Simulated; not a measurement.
# S12P4Tl4, a composed functional: a self-consistent calculation at fixed positions

Program: an electronic-structure code (development build), plane waves with its own PAW datasets. The cell is disordered. It was generated, and needn't be a real material.

## Input

Lengths are in Å, energies in eV and positions fractional. Keys for the starting density, mixing and convergence are left out.

```yaml
crystal:
  lattice:
    - [10.606341, -0.108168, -0.723173]
    - [0.456717, 6.419514, -0.046006]
    - [-0.85324, -1.296848, 8.194248]
  atoms:
    - { symbol: S, position: [0.546204, 0.665862, 0.529833] }
    - { symbol: S, position: [0.315593, 0.362716, 0.639354] }
    - { symbol: S, position: [0.669707, 0.616575, 0.237244] }
    - { symbol: S, position: [0.786479, 0.153518, 0.012911] }
    - { symbol: P, position: [0.109616, 0.375586, 0.836069] }
    - { symbol: P, position: [0.982963, 0.349241, 0.274069] }
    - { symbol: P, position: [0.444329, 0.372974, 0.225751] }
    - { symbol: P, position: [0.199707, 0.160208, 0.121782] }
    - { symbol: Tl, position: [0.870138, 0.620815, 0.990887] }
    - { symbol: Tl, position: [0.858347, 0.609812, 0.574705] }
    - { symbol: Tl, position: [0.312595, 0.941246, 0.796409] }
    - { symbol: Tl, position: [0.599453, 0.157709, 0.667607] }
    - { symbol: S, position: [0.139542, 0.665707, 0.49725] }
    - { symbol: S, position: [0.495678, 0.530728, 0.928306] }
    - { symbol: S, position: [0.947591, 0.92625, 0.331749] }
    - { symbol: S, position: [0.900974, 0.108517, 0.661168] }
    - { symbol: S, position: [0.722334, 0.205468, 0.347876] }
    - { symbol: S, position: [0.559673, 0.965274, 0.073885] }
    - { symbol: S, position: [0.165917, 0.683069, 0.157234] }
    - { symbol: S, position: [0.394552, 0.975227, 0.35285] }
kpoints:
  mp_grid: { grid: [2, 3, 3], shift: [0.0, 0.5, 0.0] }
magnetization:
  spin_polarized: false
scf:
  occupations: { method: fermi_dirac }
  lower_state_search: "off"
hamiltonian:
  pseudopotentials: { kind: paw }
  xc: { exchange: r2scan, correlation: pbe }
basis:
  ecutwfc: 500
```

## Result

- Free energy: -59712.6198 eV per cell, -2985.6310 eV per atom (its zero depends on the PAW datasets)
- Energy extrapolated to zero smearing: -59712.3489 eV per cell
- Valence electrons: 144
- k-points at the start of the run: 10
- Spin: not polarised

Electrons near each atom are the smooth valence density's integral over a sphere (radii in Å: S 1.32, P 1.39, Tl 1.40). The spheres may overlap, only waves up to 11 Å⁻¹ are summed, and the values aren't ionic charges.

| Atom | Electrons |
|---|---|
| S 1 | 4.91 |
| S 2 | 4.87 |
| S 3 | 4.88 |
| S 4 | 4.91 |
| P 5 | 3.74 |
| P 6 | 3.72 |
| P 7 | 3.62 |
| P 8 | 3.78 |
| Tl 9 | 11.11 |
| Tl 10 | 11.12 |
| Tl 11 | 11.10 |
| Tl 12 | 11.10 |
| S 13 | 4.88 |
| S 14 | 4.86 |
| S 15 | 4.86 |
| S 16 | 4.92 |
| S 17 | 4.87 |
| S 18 | 4.83 |
| S 19 | 4.85 |
| S 20 | 4.86 |

Long-wave Fourier components of the smooth valence density, as the integral over the cell of the density times exp(-iG·r), in electrons:

| h k l | d, Å | Re | Im |
|---|---|---|---|
| 1 0 0 | 10.476 | -2.34 | 12.6 |
| 0 0 1 | 8.114 | -3.42 | 5.54 |
| 1 0 -1 | 6.976 | -3.42 | 2.35 |
| 0 1 0 | 6.339 | -2.34 | 3.13 |
| 1 0 1 | 5.970 | 4.71 | -9.10 |
| 1 1 0 | 5.506 | -10.8 | 1.02 |
| 0 1 -1 | 5.441 | -5.04 | -3.28 |
| 1 -1 0 | 5.344 | -14.9 | -17.2 |
| 2 0 0 | 5.238 | -2.00 | 13.0 |
| 1 1 -1 | 5.121 | -4.05 | -2.95 |
| 2 0 -1 | 4.760 | 4.34 | 5.60 |
| 0 1 1 | 4.644 | 4.64 | 4.55 |
| 1 -1 1 | 4.580 | 6.36 | -5.55 |
| 1 -1 -1 | 4.355 | -3.30 | 7.36 |

This state isn't known to be the ground state.
